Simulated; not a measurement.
# Nb2Ge4, a composed functional: a self-consistent calculation at fixed positions

Program: an electronic-structure code (development build), plane waves with its own PAW datasets. The cell is a known structure type with other elements put in, at an estimated volume. It was generated, and needn't be a real material.

## Input

Lengths are in Å, energies in eV and positions fractional. Keys for the starting density, mixing and convergence are left out.

```yaml
crystal:
  lattice:
    - [0.0, 3.75537822, 3.75537822]
    - [3.75537822, 0.0, 3.75537822]
    - [3.75537822, 3.75537822, 0.0]
  atoms:
    - { symbol: Nb, position: [0.0, 0.0, 0.0] }
    - { symbol: Nb, position: [0.25, 0.25, 0.25] }
    - { symbol: Ge, position: [0.625, 0.625, 0.625] }
    - { symbol: Ge, position: [0.125, 0.625, 0.625] }
    - { symbol: Ge, position: [0.625, 0.625, 0.125] }
    - { symbol: Ge, position: [0.625, 0.125, 0.625] }
kpoints:
  mp_grid: { grid: [4, 4, 4], shift: [0.0, 0.0, 0.0] }
magnetization:
  spin_polarized: false
scf:
  occupations: { method: fermi_dirac }
  lower_state_search: "off"
hamiltonian:
  pseudopotentials: { kind: paw }
  xc: { exchange: { slater: 0.26, b88: 0.74 }, correlation: pbe }
basis:
  ecutwfc: 420
```

## Result

- Free energy: -26133.8170 eV per cell, -4355.6362 eV per atom (its zero depends on the PAW datasets)
- Energy extrapolated to zero smearing: -26133.7177 eV per cell
- Valence electrons: 82
- k-points at the start of the run: 8
- Spin: not polarised

Electrons near each atom are the smooth valence density's integral over a sphere (radii in Å: Nb 1.40, Ge 1.40). The spheres may overlap, only waves up to 11 Å⁻¹ are summed, and the values aren't ionic charges.

| Atom | Electrons |
|---|---|
| Nb 1 | 11.27 |
| Nb 2 | 11.27 |
| Ge 3 | 13.15 |
| Ge 4 | 13.15 |
| Ge 5 | 13.15 |
| Ge 6 | 13.15 |

Long-wave Fourier components of the smooth valence density, as the integral over the cell of the density times exp(-iG·r), in electrons:

| h k l | d, Å | Re | Im |
|---|---|---|---|
| 0 0 1 | 4.336 | -6.91 | 6.91 |
| 0 1 0 | 4.336 | -6.91 | 6.91 |
| 1 0 0 | 4.336 | -6.91 | 6.91 |
| 1 1 1 | 4.336 | -6.91 | -6.91 |
| 1 2 1 | 2.655 | 11.5 | 0.00 |
| 2 1 1 | 2.655 | 11.5 | 0.00 |
| 0 1 -1 | 2.655 | 11.5 | 0.00 |
| 1 0 -1 | 2.655 | 11.5 | 0.00 |
| 1 1 2 | 2.655 | 11.5 | 0.00 |
| 1 -1 0 | 2.655 | 11.5 | 0.00 |
| 0 1 2 | 2.265 | 15.9 | 15.9 |
| 0 2 1 | 2.265 | 15.9 | 15.9 |
| 1 0 2 | 2.265 | 15.9 | 15.9 |
| 1 1 -1 | 2.265 | 15.9 | -15.9 |

This state isn't known to be the ground state.
